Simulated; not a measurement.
# Na3AlN6, PBE: a self-consistent calculation at fixed positions

Program: an electronic-structure code (development build), plane waves with its own PAW datasets. The cell is a known structure type with other elements put in, at an estimated volume. It was generated, and needn't be a real material.

## Input

Lengths are in Å, energies in eV and positions fractional. Keys for the starting density, mixing and convergence are left out.

```yaml
crystal:
  lattice:
    - [0.0, 3.788631, 3.788631]
    - [3.788631, 0.0, 3.788631]
    - [3.788631, 3.788631, 0.0]
  atoms:
    - { symbol: Na, position: [0.0, 0.0, 0.0] }
    - { symbol: Na, position: [0.25, 0.25, 0.25] }
    - { symbol: Na, position: [0.75, 0.75, 0.75] }
    - { symbol: Al, position: [0.5, 0.5, 0.5] }
    - { symbol: "N", position: [0.2838, 0.2838, 0.7162] }
    - { symbol: "N", position: [0.7162, 0.7162, 0.2838] }
    - { symbol: "N", position: [0.7162, 0.2838, 0.2838] }
    - { symbol: "N", position: [0.2838, 0.7162, 0.7162] }
    - { symbol: "N", position: [0.2838, 0.7162, 0.2838] }
    - { symbol: "N", position: [0.7162, 0.2838, 0.7162] }
kpoints:
  mp_grid: { grid: [4, 4, 4], shift: [0.0, 0.0, 0.0] }
magnetization:
  spin_polarized: false
scf:
  occupations: { method: methfessel_paxton, width: 0.0382 }
  lower_state_search: "off"
hamiltonian:
  pseudopotentials: { kind: paw }
  xc: pbe
basis:
  ecutwfc: 420
```

## Result

- Free energy: -7280.0437 eV per cell, -728.0044 eV per atom (its zero depends on the PAW datasets)
- Energy extrapolated to zero smearing: -7280.0441 eV per cell
- Valence electrons: 60
- k-points at the start of the run: 8
- Spin: not polarised

Electrons near each atom are the smooth valence density's integral over a sphere (radii in Å: Na 1.40, Al 1.40, N 1.02). The spheres may overlap, only waves up to 11 Å⁻¹ are summed, and the values aren't ionic charges.

| Atom | Electrons |
|---|---|
| Na 1 | 9.19 |
| Na 2 | 8.32 |
| Na 3 | 8.32 |
| Al 4 | 8.20 |
| N 5 | 4.59 |
| N 6 | 4.59 |
| N 7 | 4.59 |
| N 8 | 4.59 |
| N 9 | 4.59 |
| N 10 | 4.59 |

Long-wave Fourier components of the smooth valence density, as its integral over the cell times exp(-iG·r), in electrons:

| h k l | d, Å | Re | Im |
|---|---|---|---|
| 0 0 1 | 4.375 | 0.98 | 0.00 |
| 0 1 0 | 4.375 | 0.98 | 0.00 |
| 1 0 0 | 4.375 | 0.98 | 0.00 |
| 1 1 1 | 4.375 | 0.98 | 0.00 |
| 0 1 1 | 3.789 | 2.54 | 0.00 |
| 1 0 1 | 3.789 | 2.54 | 0.00 |
| 1 1 0 | 3.789 | 2.54 | 0.00 |
| 0 1 -1 | 2.679 | 14.6 | 0.00 |
| 1 0 -1 | 2.679 | 14.6 | 0.00 |
| 1 1 2 | 2.679 | 14.6 | 0.00 |
| 1 2 1 | 2.679 | 14.6 | 0.00 |
| 1 -1 0 | 2.679 | 14.6 | 0.00 |
| 2 1 1 | 2.679 | 14.6 | 0.00 |
| 0 1 2 | 2.285 | 6.50 | 0.00 |

This state isn't known to be the ground state.
